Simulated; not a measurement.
# HfLi2F6I2O2Cl2, a composed functional: a self-consistent calculation at fixed positions

Program: an electronic-structure code (development build), plane waves with its own PAW datasets. The cell is a stack of two films. It was generated, and needn't be a real material.

## Input

Lengths are in Å, energies in eV and positions fractional. Keys for the starting density, mixing and convergence are left out.

```yaml
crystal:
  lattice:
    - [4.376909, 0.004836, 0.136694]
    - [-0.00927, -8.516965, -0.09005]
    - [0.204191, 0.070171, 6.514481]
  atoms:
    - { symbol: Hf, position: [0.322434, 0.488898, 0.222122] }
    - { symbol: Li, position: [0.793112, 0.133615, 0.220144] }
    - { symbol: Li, position: [0.80791, 0.820131, 0.203594] }
    - { symbol: F, position: [0.597296, 0.293384, 0.358165] }
    - { symbol: F, position: [0.540257, 0.645851, 0.355711] }
    - { symbol: F, position: [0.583203, 0.978578, 0.360346] }
    - { symbol: F, position: [0.03798, 0.96959, 0.070164] }
    - { symbol: F, position: [0.058388, 0.314764, 0.054923] }
    - { symbol: F, position: [0.077858, 0.656604, 0.095383] }
    - { symbol: I, position: [0.827452, 0.138954, 0.613835] }
    - { symbol: I, position: [0.330257, 0.908512, 0.852008] }
    - { symbol: O, position: [0.844574, 0.994617, 0.875666] }
    - { symbol: O, position: [0.342646, 0.049018, 0.592396] }
    - { symbol: Cl, position: [0.851428, 0.366304, 0.832379] }
    - { symbol: Cl, position: [0.276996, 0.681429, 0.595365] }
kpoints:
  mp_grid: { grid: [4, 2, 3], shift: [0.5, 0.5, 0.5] }
magnetization:
  spin_polarized: false
scf:
  occupations: { method: methfessel_paxton, width: 0.0734 }
  lower_state_search: "off"
hamiltonian:
  pseudopotentials: { kind: paw }
  xc:
    exchange: { pbe: { weight: 1.0, kappa: 0.655, mu: 0.1658 } }
    correlation: pbesol
basis:
  ecutwfc: 420
```

## Result

- Free energy: -39087.2418 eV per cell, -2605.8161 eV per atom (its zero depends on the PAW datasets)
- Energy extrapolated to zero smearing: -39087.2423 eV per cell
- Valence electrons: 134
- k-points at the start of the run: 12
- Spin: not polarised

Electrons near each atom are the smooth valence density's integral over a sphere (radii in Å: Hf 1.40, Li 1.40, F 0.96, I 1.40, O 0.95, Cl 1.28). The spheres may overlap, only waves up to 11 Å⁻¹ are summed, and the values aren't ionic charges.

| Atom | Electrons |
|---|---|
| Hf 1 | 24.09 |
| Li 2 | 3.88 |
| Li 3 | 3.63 |
| F 4 | 6.70 |
| F 5 | 6.84 |
| F 6 | 6.72 |
| F 7 | 6.90 |
| F 8 | 6.77 |
| F 9 | 6.72 |
| I 10 | 15.07 |
| I 11 | 15.28 |
| O 12 | 5.64 |
| O 13 | 5.54 |
| Cl 14 | 6.40 |
| Cl 15 | 6.31 |

Long-wave Fourier components of the smooth valence density, as its integral over the cell times exp(-iG·r), in electrons:

| h k l | d, Å | Re | Im |
|---|---|---|---|
| 0 1 0 | 8.515 | 7.23 | -4.78 |
| 0 0 1 | 6.504 | 5.24 | -14.8 |
| 0 1 -1 | 5.223 | -6.26 | -27.9 |
| 0 1 1 | 5.117 | -1.06 | 43.4 |
| 1 0 0 | 4.370 | -5.05 | -13.7 |
| 0 2 0 | 4.258 | 25.4 | -0.12 |
| 1 -1 0 | 3.890 | -13.3 | 28.1 |
| 1 1 0 | 3.886 | 27.1 | 11.2 |
| 1 0 1 | 3.737 | 12.1 | -1.31 |
| 0 2 -1 | 3.598 | 9.96 | 34.8 |
| 0 2 1 | 3.528 | 8.04 | 14.1 |
| 1 0 -1 | 3.527 | 31.3 | -27.8 |
| 1 -1 1 | 3.439 | 19.6 | -25.8 |
| 1 1 1 | 3.406 | 25.8 | -0.83 |

This state isn't known to be the ground state.
